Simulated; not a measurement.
# Pd2CeGa3, r2SCAN: a self-consistent calculation at fixed positions

Program: an electronic-structure code (development build), plane waves with its own PAW datasets. The cell matches entry 1527129 of the Crystallography Open Database, at 1.006 times its volume per atom.

## Input

Lengths are in Å, energies in eV and positions fractional. Keys for the starting density, mixing and convergence are left out.

```yaml
crystal:
  lattice:
    - [5.407668, 0.0, 0.0]
    - [-2.703834, 4.683182, 0.0]
    - [0.0, 0.0, 4.262604]
  atoms:
    - { symbol: Pd, position: [0.3333, 0.6667, 0.0] }
    - { symbol: Pd, position: [0.6666, 0.3333, 0.0] }
    - { symbol: Ce, position: [0.0, 0.0, 0.0] }
    - { symbol: Ga, position: [0.5, 0.0, 0.5] }
    - { symbol: Ga, position: [0.5, 0.5, 0.5] }
    - { symbol: Ga, position: [0.0, 0.5, 0.5] }
kpoints:
  mp_grid: { grid: [4, 4, 4], shift: [0.0, 0.0, 0.0] }
magnetization:
  spin_polarized: false
scf:
  occupations: { method: cold, width: 0.0503 }
  lower_state_search: "off"
hamiltonian:
  pseudopotentials: { kind: paw }
  xc: r2scan
basis:
  ecutwfc: 500
```

## Result

- Free energy: -31936.3685 eV per cell, -5322.7281 eV per atom (its zero depends on the PAW datasets)
- Energy extrapolated to zero smearing: -31936.3700 eV per cell
- Valence electrons: 87
- k-points at the start of the run: 21
- Spin: not polarised

Electrons near each atom are the smooth valence density's integral over a sphere (radii in Å: Pd 1.40, Ce 1.40, Ga 1.40). The spheres may overlap, only waves up to 11 Å⁻¹ are summed, and the values aren't ionic charges.

| Atom | Electrons |
|---|---|
| Pd 1 | 17.48 |
| Pd 2 | 17.48 |
| Ce 3 | 9.15 |
| Ga 4 | 12.20 |
| Ga 5 | 12.20 |
| Ga 6 | 12.20 |

Long-wave Fourier components of the smooth valence density, as its integral over the cell times exp(-iG·r), in electrons:

| h k l | d, Å | Re | Im |
|---|---|---|---|
| 0 1 0 | 4.683 | -18.1 | 0.00 |
| 1 0 0 | 4.683 | -18.1 | 0.00 |
| 1 -1 0 | 4.683 | -18.1 | 0.00 |
| 0 0 1 | 4.263 | 4.04 | 0.00 |
| 0 1 1 | 3.152 | 2.06 | 0.00 |
| 0 1 -1 | 3.152 | 2.06 | 0.00 |
| 1 0 1 | 3.152 | 2.05 | 0.00 |
| 1 0 -1 | 3.152 | 2.05 | 0.00 |
| 1 -1 1 | 3.152 | 2.05 | 0.00 |
| 1 -1 -1 | 3.152 | 2.05 | 0.00 |
| 1 1 0 | 2.704 | 16.3 | 0.01 |
| 1 -2 0 | 2.704 | 16.3 | 0.01 |
| 2 -1 0 | 2.704 | 16.3 | 0.01 |
| 0 2 0 | 2.342 | 16.8 | 0.00 |

This state isn't known to be the ground state.
